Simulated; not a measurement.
# Au2PIrK4, r2SCAN with spin-orbit coupling: a self-consistent calculation at fixed positions

Program: an electronic-structure code (development build), plane waves with its own PAW datasets. The cell is a crystal's, with a point defect. It was generated, and needn't be a real material.

## Input

Lengths are in Å, energies in eV and positions fractional. Keys for the starting density, mixing and convergence are left out.

```yaml
crystal:
  lattice:
    - [4.97565, 3.755576, -0.01404]
    - [4.96545, -3.742076, -0.009983]
    - [0.01514, 0.003383, -6.252279]
  atoms:
    - { symbol: Au, position: [0.505305, 0.496877, 0.997278] }
    - { symbol: Au, position: [0.495916, 0.499377, 0.493308] }
    - { symbol: P, position: [0.24756, 0.754904, 0.743371] }
    - { symbol: Ir, position: [0.743605, 0.259054, 0.24103], spin: 1, spin_axis: [0.00242, 0.00054, -1.0] }
    - { symbol: K, position: [0.68364, 0.971647, 0.753704] }
    - { symbol: K, position: [0.308, 0.026152, 0.250785] }
    - { symbol: K, position: [0.979548, 0.674323, 0.258727] }
    - { symbol: K, position: [0.021495, 0.321094, 0.753442] }
kpoints:
  mp_grid: { grid: [3, 3, 3], shift: [0.0, 0.0, 0.5] }
magnetization:
  noncollinear: true
  spin_orbit: true
scf:
  occupations: { method: fermi_dirac }
hamiltonian:
  pseudopotentials: { kind: paw_fr }
  xc: r2scan
total_charge: 1
basis:
  ecutwfc: 500
```

## Result

- Free energy: -45135.4809 eV per cell, -5641.9351 eV per atom (its zero depends on the PAW datasets)
- Energy extrapolated to zero smearing: -45135.4183 eV per cell
- Valence electrons: 95
- k-points at the start of the run: 27
- Spin: spinor wavefunctions
- Total spin moment of the cell: about (0.0, 0.0, -0.8) μB

Electrons near each atom are the smooth valence density's integral over a sphere (radii in Å: Au 1.40, P 1.39, Ir 1.40, K 1.40). The spheres may overlap, only waves up to 11 Å⁻¹ are summed, and the values aren't ionic charges. The spin moments are the program's own, under a smooth weight round each atom that overlaps its neighbours', so an atom can show some of a neighbour's spin and they needn't add up to the total.

| Atom | Electrons | Spin moment (x, y, z), μB |
|---|---|---|
| Au 1 | 17.97 | 0.00, 0.01, -0.06 |
| Au 2 | 17.94 | 0.00, 0.00, -0.04 |
| P 3 | 4.36 | 0.00, 0.00, -0.06 |
| Ir 4 | 16.02 | 0.00, 0.00, -0.41 |
| K 5 | 7.82 | 0.00, 0.00, 0.00 |
| K 6 | 7.82 | 0.00, 0.00, 0.00 |
| K 7 | 7.83 | 0.00, 0.00, 0.00 |
| K 8 | 7.82 | 0.00, 0.00, 0.00 |

Long-wave Fourier components of the smooth valence density, as its integral over the cell times exp(-iG·r), in electrons:

| h k l | d, Å | Re | Im |
|---|---|---|---|
| 0 0 1 | 6.252 | 0.58 | -11.3 |
| 1 0 0 | 5.994 | -25.0 | 10.7 |
| 0 1 0 | 5.978 | -26.2 | -11.2 |
| 1 1 0 | 4.971 | 33.9 | -0.36 |
| 1 0 1 | 4.335 | 5.63 | 2.54 |
| 0 1 1 | 4.325 | -6.64 | -0.11 |
| 1 0 -1 | 4.319 | -6.20 | 1.20 |
| 0 1 -1 | 4.316 | 6.97 | -2.92 |
| 1 1 1 | 3.900 | 0.29 | -10.9 |
| 1 1 -1 | 3.882 | 1.00 | 9.17 |
| 1 -1 0 | 3.749 | 6.36 | -1.83 |
| 1 -1 1 | 3.217 | -21.8 | 7.86 |
| 1 -1 -1 | 3.214 | 20.9 | -8.72 |
| 0 0 2 | 3.126 | -9.10 | 1.17 |

This state isn't known to be the ground state.
